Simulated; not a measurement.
# LiMg2, a composed functional: a self-consistent calculation at fixed positions

Program: an electronic-structure code (development build), plane waves with its own PAW datasets. The system is an isolated atom, molecule or cluster in a periodic box.

## Input

Lengths are in Å, energies in eV and positions fractional. Keys for the starting density, mixing and convergence are left out.

```yaml
crystal:
  lattice:
    - [12.290393, 0.0, 0.0]
    - [0.0, 12.290393, 0.0]
    - [0.0, 0.0, 12.290393]
  atoms:
    - { symbol: Li, position: [0.5, 0.5, 0.5] }
    - { symbol: Mg, position: [0.36442389, 0.36442389, 0.63557611] }
    - { symbol: Mg, position: [0.63557611, 0.36442389, 0.63557611] }
kpoints:
  mp_grid: { grid: [1, 1, 1], shift: [0.0, 0.0, 0.0] }
magnetization:
  spin_polarized: true
scf:
  occupations: { method: fermi_dirac }
hamiltonian:
  pseudopotentials: { kind: paw }
  xc: { exchange: { b88: 0.24, rpw86: 0.76 }, correlation: pbe }
basis:
  ecutwfc: 420
```

## Result

- Free energy: -4065.9842 eV per cell, -1355.3281 eV per atom (its zero depends on the PAW datasets)
- Energy extrapolated to zero smearing: -4065.9665 eV per cell
- Valence electrons: 23
- k-points at the start of the run: 1
- Spin: collinear
- Total spin moment of the cell: about -0.9 μB

Electrons near each atom are the smooth valence density's integral over a sphere (radii in Å: Li 1.40, Mg 1.40). The spheres may overlap, only waves up to 11 Å⁻¹ are summed, and the values aren't ionic charges. The spin moments are the program's own, from other spheres that don't overlap.

| Atom | Electrons | Spin moment, μB |
|---|---|---|
| Li 1 | 2.35 | -0.15 |
| Mg 2 | 8.75 | -0.04 |
| Mg 3 | 8.75 | -0.04 |

Long-wave Fourier components of the smooth valence density, as its integral over the cell times exp(-iG·r), in electrons:

| h k l | d, Å | Re | Im |
|---|---|---|---|
| 0 0 1 | 12.290 | -15.6 | 14.6 |
| 0 1 0 | 12.290 | -15.6 | -14.6 |
| 1 0 0 | 12.290 | -15.5 | 0.00 |
| 0 1 1 | 8.691 | 21.5 | 0.00 |
| 0 1 -1 | 8.691 | 0.21 | 18.7 |
| 1 0 1 | 8.691 | 10.8 | -9.38 |
| 1 0 -1 | 8.691 | 10.8 | 9.38 |
| 1 1 0 | 8.691 | 10.8 | 9.38 |
| 1 -1 0 | 8.691 | 10.8 | -9.38 |
| 1 1 1 | 7.096 | -14.6 | 0.00 |
| 1 1 -1 | 7.096 | -0.95 | -12.0 |
| 1 -1 1 | 7.096 | -0.95 | 12.0 |
| 1 -1 -1 | 7.096 | -14.6 | 0.00 |
| 0 0 2 | 6.145 | 0.14 | -17.7 |

This state isn't known to be the ground state.
